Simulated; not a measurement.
# CeSn3, r2SCAN: a self-consistent calculation at fixed positions

Program: an electronic-structure code (development build), plane waves with its own PAW datasets. The cell matches entry 5910151 of the Crystallography Open Database, at 1.016 times its volume per atom.

## Input

Lengths are in Å, energies in eV and positions fractional. Keys for the starting density, mixing and convergence are left out.

```yaml
crystal:
  lattice:
    - [4.736269, 0.0, 0.0]
    - [0.0, 4.736269, 0.0]
    - [0.0, 0.0, 4.736269]
  atoms:
    - { symbol: Ce, position: [0.0, 0.0, 0.0] }
    - { symbol: Sn, position: [0.0, 0.5, 0.5] }
    - { symbol: Sn, position: [0.5, 0.0, 0.5] }
    - { symbol: Sn, position: [0.5, 0.5, 0.0] }
kpoints:
  mp_grid: { grid: [4, 4, 4], shift: [0.5, 0.5, 0.5] }
magnetization:
  spin_polarized: false
scf:
  occupations: { method: methfessel_paxton, width: 0.0494 }
  lower_state_search: standard
hamiltonian:
  pseudopotentials: { kind: paw }
  xc: r2scan
basis:
  ecutwfc: 500
```

## Result

- Free energy: -24707.6060 eV per cell, -6176.9015 eV per atom (its zero depends on the PAW datasets)
- Energy extrapolated to zero smearing: -24707.6056 eV per cell
- Valence electrons: 54
- k-points at the start of the run: 4
- Spin: not polarised

Electrons near each atom are the smooth valence density's integral over a sphere (radii in Å: Ce 1.40, Sn 1.40). The spheres may overlap, only waves up to 11 Å⁻¹ are summed, and the values aren't ionic charges.

| Atom | Electrons |
|---|---|
| Ce 1 | 9.32 |
| Sn 2 | 12.23 |
| Sn 3 | 12.23 |
| Sn 4 | 12.23 |

Long-wave Fourier components of the smooth valence density, as its integral over the cell times exp(-iG·r), in electrons:

| h k l | d, Å | Re | Im |
|---|---|---|---|
| 0 0 1 | 4.736 | -3.08 | 0.00 |
| 0 1 0 | 4.736 | -3.08 | 0.00 |
| 1 0 0 | 4.736 | -3.08 | 0.00 |
| 0 1 1 | 3.349 | -3.63 | 0.00 |
| 0 1 -1 | 3.349 | -3.63 | 0.00 |
| 1 0 1 | 3.349 | -3.63 | 0.00 |
| 1 0 -1 | 3.349 | -3.63 | 0.00 |
| 1 1 0 | 3.349 | -3.63 | 0.00 |
| 1 -1 0 | 3.349 | -3.63 | 0.00 |
| 1 1 1 | 2.735 | 26.2 | 0.00 |
| 1 1 -1 | 2.735 | 26.2 | 0.00 |
| 1 -1 1 | 2.735 | 26.2 | 0.00 |
| 1 -1 -1 | 2.735 | 26.2 | 0.00 |
| 0 0 2 | 2.368 | 21.9 | 0.00 |

This state isn't known to be the ground state.
